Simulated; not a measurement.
# Sn2Si6, revPBE: a self-consistent calculation at fixed positions

Program: an electronic-structure code (development build), plane waves with its own PAW datasets. The cell is a known structure type with other elements put in, then strained and with its atoms displaced. It was generated, and needn't be a real material.

## Input

Lengths are in Å, energies in eV and positions fractional. Keys for the starting density, mixing and convergence are left out.

```yaml
crystal:
  lattice:
    - [5.229564, -0.003263, 0.001251]
    - [-0.003263, 5.235325, -0.006147]
    - [0.001251, -0.006147, 5.228674]
  atoms:
    - { symbol: Sn, position: [0.004144, 0.003822, 0.98545] }
    - { symbol: Sn, position: [0.48761, 0.491355, 0.508211] }
    - { symbol: Si, position: [0.246421, 0.991326, 0.494672] }
    - { symbol: Si, position: [0.510829, 0.730616, 0.0055] }
    - { symbol: Si, position: [0.726068, 0.021377, 0.481161] }
    - { symbol: Si, position: [0.4987, 0.247446, 0.979838] }
    - { symbol: Si, position: [0.01043, 0.500171, 0.744541] }
    - { symbol: Si, position: [0.984546, 0.497885, 0.249889] }
kpoints:
  mp_grid: { grid: [4, 4, 4], shift: [0.5, 0.0, 0.5] }
magnetization:
  spin_polarized: false
scf:
  occupations: { method: fermi_dirac }
  lower_state_search: "off"
hamiltonian:
  pseudopotentials: { kind: paw }
  xc: revpbe
basis:
  ecutwfc: 420
```

## Result

- Free energy: -15883.1925 eV per cell, -1985.3991 eV per atom (its zero depends on the PAW datasets)
- Energy extrapolated to zero smearing: -15883.1245 eV per cell
- Valence electrons: 52
- k-points at the start of the run: 32
- Spin: not polarised

Electrons near each atom are the smooth valence density's integral over a sphere (radii in Å: Sn 1.40, Si 1.40). The spheres may overlap, only waves up to 11 Å⁻¹ are summed, and the values aren't ionic charges.

| Atom | Electrons |
|---|---|
| Sn 1 | 12.30 |
| Sn 2 | 12.36 |
| Si 3 | 3.14 |
| Si 4 | 3.12 |
| Si 5 | 3.13 |
| Si 6 | 3.15 |
| Si 7 | 3.15 |
| Si 8 | 3.10 |

Long-wave Fourier components of the smooth valence density, as its integral over the cell times exp(-iG·r), in electrons:

| h k l | d, Å | Re | Im |
|---|---|---|---|
| 0 1 0 | 5.235 | -0.29 | -1.15 |
| 1 0 0 | 5.230 | -0.31 | -0.97 |
| 0 0 1 | 5.229 | -0.13 | 1.47 |
| 0 1 -1 | 3.704 | 15.2 | 0.29 |
| 1 -1 0 | 3.702 | 15.4 | 0.07 |
| 1 0 1 | 3.698 | 16.2 | 0.88 |
| 1 1 0 | 3.698 | 15.7 | 0.71 |
| 1 0 -1 | 3.697 | 15.3 | 0.36 |
| 0 1 1 | 3.695 | 15.7 | 0.55 |
| 1 -1 1 | 3.024 | 0.64 | 1.02 |
| 1 1 -1 | 3.021 | 0.34 | -2.64 |
| 1 -1 -1 | 3.019 | 0.46 | -1.36 |
| 1 1 1 | 3.017 | -0.23 | -0.34 |
| 0 2 0 | 2.618 | 15.6 | 0.19 |

This state isn't known to be the ground state.
